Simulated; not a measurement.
# F6NiHf, revPBE with spin-orbit coupling: a self-consistent calculation at fixed positions

Program: an electronic-structure code (development build), plane waves with its own PAW datasets. The cell is a known structure type with other elements put in, then strained and with its atoms displaced. It was generated, and needn't be a real material.

## Input

Lengths are in Å, energies in eV and positions fractional. Keys for the starting density, mixing and convergence are left out.

```yaml
crystal:
  lattice:
    - [2.812407, 4.870254, 0.002813]
    - [-2.805656, 4.866356, 0.00957]
    - [-0.008157, -3.239288, 4.921055]
  atoms:
    - { symbol: F, position: [0.356736, 0.165153, 0.265696] }
    - { symbol: F, position: [0.738765, 0.368012, 0.263438] }
    - { symbol: F, position: [0.171258, 0.737497, 0.269385] }
    - { symbol: F, position: [0.634087, 0.831628, 0.736469] }
    - { symbol: F, position: [0.257975, 0.646444, 0.73601] }
    - { symbol: F, position: [0.832362, 0.254598, 0.725661] }
    - { symbol: Ni, position: [0.001145, 0.996519, 0.00235], spin: 2, spin_axis: [0.50008, 0.86598, 0.0005] }
    - { symbol: Hf, position: [0.498635, 0.508317, 0.51108] }
kpoints:
  mp_grid: { grid: [4, 4, 4], shift: [0.5, 0.0, 0.0] }
magnetization:
  noncollinear: true
  spin_orbit: true
scf:
  occupations: { method: cold, width: 0.19 }
hamiltonian:
  pseudopotentials: { kind: paw_fr }
  xc: revpbe
total_charge: 1
basis:
  ecutwfc: 420
```

## Result

- Free energy: -26459.6330 eV per cell, -3307.4541 eV per atom (its zero depends on the PAW datasets)
- Energy extrapolated to zero smearing: -26459.6457 eV per cell
- Valence electrons: 85
- k-points at the start of the run: 64
- Spin: spinor wavefunctions
- Total spin moment of the cell: about (1.1, 2.8, -0.7) μB

Electrons near each atom are the smooth valence density's integral over a sphere (radii in Å: F 0.96, Ni 1.38, Hf 1.40). The spheres may overlap, only waves up to 11 Å⁻¹ are summed, and the values aren't ionic charges. The spin moments are the program's own, under a smooth weight round each atom that overlaps its neighbours', so an atom can show some of a neighbour's spin and they needn't add up to the total.

| Atom | Electrons | Spin moment (x, y, z), μB |
|---|---|---|
| F 1 | 6.64 | 0.09, 0.21, -0.05 |
| F 2 | 6.63 | 0.09, 0.22, -0.06 |
| F 3 | 6.68 | 0.07, 0.16, -0.04 |
| F 4 | 6.70 | 0.05, 0.12, -0.03 |
| F 5 | 6.69 | 0.06, 0.14, -0.04 |
| F 6 | 6.68 | 0.06, 0.15, -0.04 |
| Ni 7 | 16.44 | 0.75, 1.79, -0.44 |
| Hf 8 | 24.41 | 0.01, 0.03, -0.01 |

Long-wave Fourier components of the smooth valence density, as its integral over the cell times exp(-iG·r), in electrons:

| h k l | d, Å | Re | Im |
|---|---|---|---|
| 0 0 1 | 4.925 | -10.0 | 1.26 |
| 0 1 0 | 4.624 | -8.26 | 1.86 |
| 1 0 0 | 4.623 | -8.59 | -0.60 |
| 1 1 -1 | 4.620 | -8.43 | -0.38 |
| 1 1 0 | 4.070 | 42.9 | -1.35 |
| 1 0 -1 | 4.067 | 42.4 | 1.68 |
| 0 1 -1 | 4.056 | 42.7 | 0.47 |
| 0 1 1 | 2.946 | 23.3 | -1.27 |
| 1 0 1 | 2.942 | 23.3 | -1.44 |
| 1 1 -2 | 2.939 | 24.0 | 3.28 |
| 2 1 -1 | 2.812 | 16.5 | 0.47 |
| 1 -1 0 | 2.809 | 15.9 | 0.66 |
| 1 2 -1 | 2.809 | 15.6 | -0.74 |
| 1 1 1 | 2.529 | -2.93 | 2.14 |

This state isn't known to be the ground state.
